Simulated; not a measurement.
# SbIrMn, r2SCAN: a self-consistent calculation at fixed positions

Program: an electronic-structure code (development build), plane waves with its own PAW datasets. The cell is a known structure type with other elements put in, at an estimated volume. It was generated, and needn't be a real material.

## Input

Lengths are in Å, energies in eV and positions fractional. Keys for the starting density, mixing and convergence are left out.

```yaml
crystal:
  lattice:
    - [0.0, 3.047225, 3.047225]
    - [3.047225, 0.0, 3.047225]
    - [3.047225, 3.047225, 0.0]
  atoms:
    - { symbol: Sb, position: [0.0, 0.0, 0.0] }
    - { symbol: Ir, position: [0.25, 0.25, 0.25] }
    - { symbol: Mn, position: [0.5, 0.5, 0.5] }
kpoints:
  mp_grid: { grid: [5, 5, 5], shift: [0.0, 0.0, 0.0] }
magnetization:
  spin_polarized: false
scf:
  occupations: { method: gaussian, width: 0.0274 }
  lower_state_search: "off"
hamiltonian:
  pseudopotentials: { kind: paw }
  xc: r2scan
basis:
  ecutwfc: 500
```

## Result

- Free energy: -22350.5722 eV per cell, -7450.1907 eV per atom (its zero depends on the PAW datasets)
- Energy extrapolated to zero smearing: -22350.5696 eV per cell
- Valence electrons: 47
- k-points at the start of the run: 10
- Spin: not polarised

Electrons near each atom are the smooth valence density's integral over a sphere (radii in Å: Sb 1.40, Ir 1.40, Mn 1.40). The spheres may overlap, only waves up to 11 Å⁻¹ are summed, and the values aren't ionic charges.

| Atom | Electrons |
|---|---|
| Sb 1 | 13.28 |
| Ir 2 | 16.23 |
| Mn 3 | 14.37 |

Long-wave Fourier components of the smooth valence density, as its integral over the cell times exp(-iG·r), in electrons:

| h k l | d, Å | Re | Im |
|---|---|---|---|
| 0 0 1 | 3.519 | -1.38 | -11.5 |
| 0 1 0 | 3.519 | -1.38 | -11.5 |
| 1 0 0 | 3.519 | -1.38 | -11.5 |
| 1 1 1 | 3.519 | -1.38 | 11.5 |
| 0 1 1 | 3.047 | 9.33 | 0.00 |
| 1 0 1 | 3.047 | 9.33 | 0.00 |
| 1 1 0 | 3.047 | 9.33 | 0.00 |
| 0 1 -1 | 2.155 | 20.9 | 0.00 |
| 1 0 -1 | 2.155 | 20.9 | 0.00 |
| 1 1 2 | 2.155 | 20.9 | 0.00 |
| 1 2 1 | 2.155 | 20.9 | 0.00 |
| 1 -1 0 | 2.155 | 20.9 | 0.00 |
| 2 1 1 | 2.155 | 20.9 | 0.00 |
| 0 1 2 | 1.837 | -1.60 | 4.67 |

This state isn't known to be the ground state.
